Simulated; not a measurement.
# ClIrO3, r2SCAN0: a self-consistent calculation at fixed positions

Program: an electronic-structure code (development build), plane waves with its own PAW datasets. The cell is a known structure type with other elements put in, at an estimated volume. It was generated, and needn't be a real material.

## Input

Lengths are in Å, energies in eV and positions fractional. Keys for the starting density, mixing and convergence are left out.

```yaml
crystal:
  lattice:
    - [3.851564, 0.0, 0.0]
    - [0.0, 3.851564, 0.0]
    - [0.0, 0.0, 3.851564]
  atoms:
    - { symbol: Cl, position: [0.0, 0.0, 0.0] }
    - { symbol: Ir, position: [0.5, 0.5, 0.5] }
    - { symbol: O, position: [0.0, 0.5, 0.5] }
    - { symbol: O, position: [0.5, 0.0, 0.5] }
    - { symbol: O, position: [0.5, 0.5, 0.0] }
kpoints:
  mp_grid: { grid: [3, 3, 3], shift: [0, 0, 0] }
magnetization:
  spin_polarized: false
scf:
  occupations: { method: cold, width: 0.0583 }
hamiltonian:
  pseudopotentials: { kind: paw }
  xc: r2scan0
basis:
  ecutwfc: 500
```

## Result

The hybrid ran on the mesh above. Its free energy and density were then corrected to a 5×5×5 mesh, by adding the change that an r2SCAN run showed between the two meshes.

- Free energy: -14722.8568 eV per cell, -2944.5714 eV per atom (its zero depends on the PAW datasets)
- Valence electrons: 42
- k-points at the start of the run: 4
- Spin: not polarised

Electrons near each atom are the smooth valence density's integral over a sphere (radii in Å: Cl 1.28, Ir 1.40, O 0.95). The spheres may overlap, only waves up to 11 Å⁻¹ are summed, and the values aren't ionic charges.

| Atom | Electrons |
|---|---|
| Cl 1 | 6.00 |
| Ir 2 | 16.68 |
| O 3 | 5.68 |
| O 4 | 5.68 |
| O 5 | 5.68 |

Long-wave Fourier components of the smooth valence density, as its integral over the cell times exp(-iG·r), in electrons:

| h k l | d, Å | Re | Im |
|---|---|---|---|
| 0 0 1 | 3.852 | -12.1 | 0.00 |
| 0 1 0 | 3.852 | -12.1 | 0.00 |
| 1 0 0 | 3.852 | -12.1 | 0.00 |
| 0 1 1 | 2.724 | 7.53 | 0.00 |
| 0 1 -1 | 2.724 | 7.53 | 0.00 |
| 1 0 1 | 2.724 | 7.53 | 0.00 |
| 1 0 -1 | 2.724 | 7.53 | 0.00 |
| 1 1 0 | 2.724 | 7.53 | 0.00 |
| 1 -1 0 | 2.724 | 7.53 | 0.00 |
| 1 1 1 | 2.224 | 5.30 | 0.00 |
| 1 1 -1 | 2.224 | 5.30 | 0.00 |
| 1 -1 1 | 2.224 | 5.30 | 0.00 |
| 1 -1 -1 | 2.224 | 5.30 | 0.00 |
| 0 0 2 | 1.926 | 14.9 | 0.00 |

This state isn't known to be the ground state.
